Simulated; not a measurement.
# Sn2Cr2Rb2, PBE: a self-consistent calculation at fixed positions

Program: an electronic-structure code (development build), plane waves with its own PAW datasets. The cell is a known structure type with other elements put in, then strained and with its atoms displaced. It was generated, and needn't be a real material.

## Input

Lengths are in Å, energies in eV and positions fractional. Keys for the starting density, mixing and convergence are left out.

```yaml
crystal:
  lattice:
    - [4.482504, 0.010871, 0.001348]
    - [0.010871, 4.439191, 0.015981]
    - [0.00221, 0.026208, 7.27311]
  atoms:
    - { symbol: Sn, position: [0.997372, 0.043064, 0.997754] }
    - { symbol: Sn, position: [0.508813, 0.442418, 0.998826] }
    - { symbol: Cr, position: [0.994668, 0.497545, 0.197197] }
    - { symbol: Cr, position: [0.481799, 0.018615, 0.815798] }
    - { symbol: Rb, position: [0.97444, 0.500756, 0.64447] }
    - { symbol: Rb, position: [0.513583, 0.019923, 0.309183] }
kpoints:
  mp_grid: { grid: [4, 4, 3], shift: [0.5, 0.5, 0.5] }
magnetization:
  spin_polarized: false
scf:
  occupations: { method: fermi_dirac, width: 0.0344 }
  lower_state_search: "off"
hamiltonian:
  pseudopotentials: { kind: paw }
  xc: pbe
basis:
  ecutwfc: 420
```

## Result

- Free energy: -25329.2260 eV per cell, -4221.5377 eV per atom (its zero depends on the PAW datasets)
- Energy extrapolated to zero smearing: -25329.1791 eV per cell
- Valence electrons: 74
- k-points at the start of the run: 24
- Spin: not polarised

Electrons near each atom are the smooth valence density's integral over a sphere (radii in Å: Sn 1.40, Cr 1.40, Rb 1.40). The spheres may overlap, only waves up to 11 Å⁻¹ are summed, and the values aren't ionic charges.

| Atom | Electrons |
|---|---|
| Sn 1 | 12.64 |
| Sn 2 | 12.69 |
| Cr 3 | 13.34 |
| Cr 4 | 13.48 |
| Rb 5 | 7.55 |
| Rb 6 | 7.62 |

Long-wave Fourier components of the smooth valence density, as its integral over the cell times exp(-iG·r), in electrons:

| h k l | d, Å | Re | Im |
|---|---|---|---|
| 0 0 1 | 7.273 | 27.2 | -1.23 |
| 1 0 0 | 4.482 | 0.00 | 1.32 |
| 0 1 0 | 4.439 | 0.20 | -8.93 |
| 1 0 1 | 3.817 | -0.88 | -11.1 |
| 1 0 -1 | 3.815 | -3.32 | 10.4 |
| 0 1 1 | 3.801 | 2.87 | 4.37 |
| 0 1 -1 | 3.777 | 2.00 | -17.2 |
| 0 0 2 | 3.636 | -1.47 | 0.16 |
| 1 1 0 | 3.162 | -11.7 | 0.22 |
| 1 -1 0 | 3.147 | -11.9 | -4.39 |
| 1 1 1 | 2.906 | 13.0 | 1.29 |
| 1 1 -1 | 2.894 | 11.5 | -0.60 |
| 1 -1 -1 | 2.893 | 9.76 | -2.71 |
| 1 -1 1 | 2.883 | 14.1 | -0.18 |

This state isn't known to be the ground state.
